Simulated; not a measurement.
# P2Li2S8Zn2, revPBE: a self-consistent calculation at fixed positions

Program: an electronic-structure code (development build), plane waves with its own PAW datasets. The cell is a slab in vacuum. It was generated, and needn't be a real material.

## Input

Lengths are in Å, energies in eV and positions fractional. Keys for the starting density, mixing and convergence are left out.

```yaml
crystal:
  lattice:
    - [5.511132, 0.0, 0.0]
    - [2.751098, -5.281042, 0.0]
    - [0.0, 0.0, 18.528638]
  atoms:
    - { symbol: P, position: [0.627822, 0.504913, 0.131317] }
    - { symbol: P, position: [0.323692, 0.100127, 0.381592] }
    - { symbol: Li, position: [0.338589, 0.179469, 0.179091] }
    - { symbol: Li, position: [0.005752, 0.723539, 0.447038] }
    - { symbol: S, position: [0.379403, 0.573402, 0.037124] }
    - { symbol: S, position: [0.08029, 0.146471, 0.30496] }
    - { symbol: S, position: [0.991938, 0.218651, 0.100572] }
    - { symbol: S, position: [0.669479, 0.783495, 0.351215] }
    - { symbol: S, position: [0.722886, 0.798065, 0.145918] }
    - { symbol: S, position: [0.407583, 0.397174, 0.39798] }
    - { symbol: S, position: [0.412013, 0.48701, 0.204244] }
    - { symbol: S, position: [0.126365, 0.069688, 0.461458] }
    - { symbol: Zn, position: [0.913673, 0.893223, 0.066416] }
    - { symbol: Zn, position: [0.639096, 0.467395, 0.325329] }
kpoints:
  mp_grid: { grid: [4, 4, 1], shift: [0.5, 0.0, 0.0] }
magnetization:
  spin_polarized: false
scf:
  occupations: { method: cold, width: 0.0449 }
  lower_state_search: "off"
hamiltonian:
  pseudopotentials: { kind: paw }
  xc: revpbe
basis:
  ecutwfc: 420
```

## Result

- Free energy: -15813.5015 eV per cell, -1129.5358 eV per atom (its zero depends on the PAW datasets)
- Energy extrapolated to zero smearing: -15813.5015 eV per cell
- Valence electrons: 88
- k-points at the start of the run: 8
- Spin: not polarised

Electrons near each atom are the smooth valence density's integral over a sphere (radii in Å: P 1.39, Li 1.40, S 1.32, Zn 1.40). The spheres may overlap, only waves up to 11 Å⁻¹ are summed, and the values aren't ionic charges.

| Atom | Electrons |
|---|---|
| P 1 | 5.89 |
| P 2 | 6.16 |
| Li 3 | 3.14 |
| Li 4 | 2.67 |
| S 5 | 5.37 |
| S 6 | 5.73 |
| S 7 | 5.56 |
| S 8 | 5.74 |
| S 9 | 5.69 |
| S 10 | 5.73 |
| S 11 | 5.79 |
| S 12 | 5.64 |
| Zn 13 | 11.53 |
| Zn 14 | 12.04 |

Long-wave Fourier components of the smooth valence density, as its integral over the cell times exp(-iG·r), in electrons:

| h k l | d, Å | Re | Im |
|---|---|---|---|
| 0 0 1 | 18.529 | 3.40 | -56.1 |
| 0 0 2 | 9.264 | 2.54 | 1.04 |
| 0 0 3 | 6.176 | 10.4 | -29.1 |
| 0 1 0 | 5.281 | -4.27 | 0.09 |
| 0 1 1 | 5.079 | -0.64 | 15.8 |
| 0 1 -1 | 5.079 | 4.64 | 1.89 |
| 1 0 0 | 4.888 | -2.74 | 5.50 |
| 1 1 0 | 4.884 | 12.2 | -3.90 |
| 1 0 1 | 4.726 | 13.0 | 13.5 |
| 1 0 -1 | 4.726 | 0.04 | -0.24 |
| 1 1 1 | 4.723 | -1.00 | 4.86 |
| 1 1 -1 | 4.723 | 11.5 | 16.9 |
| 0 0 4 | 4.632 | -17.1 | -14.7 |
| 0 1 2 | 4.588 | 17.9 | 0.58 |

This state isn't known to be the ground state.
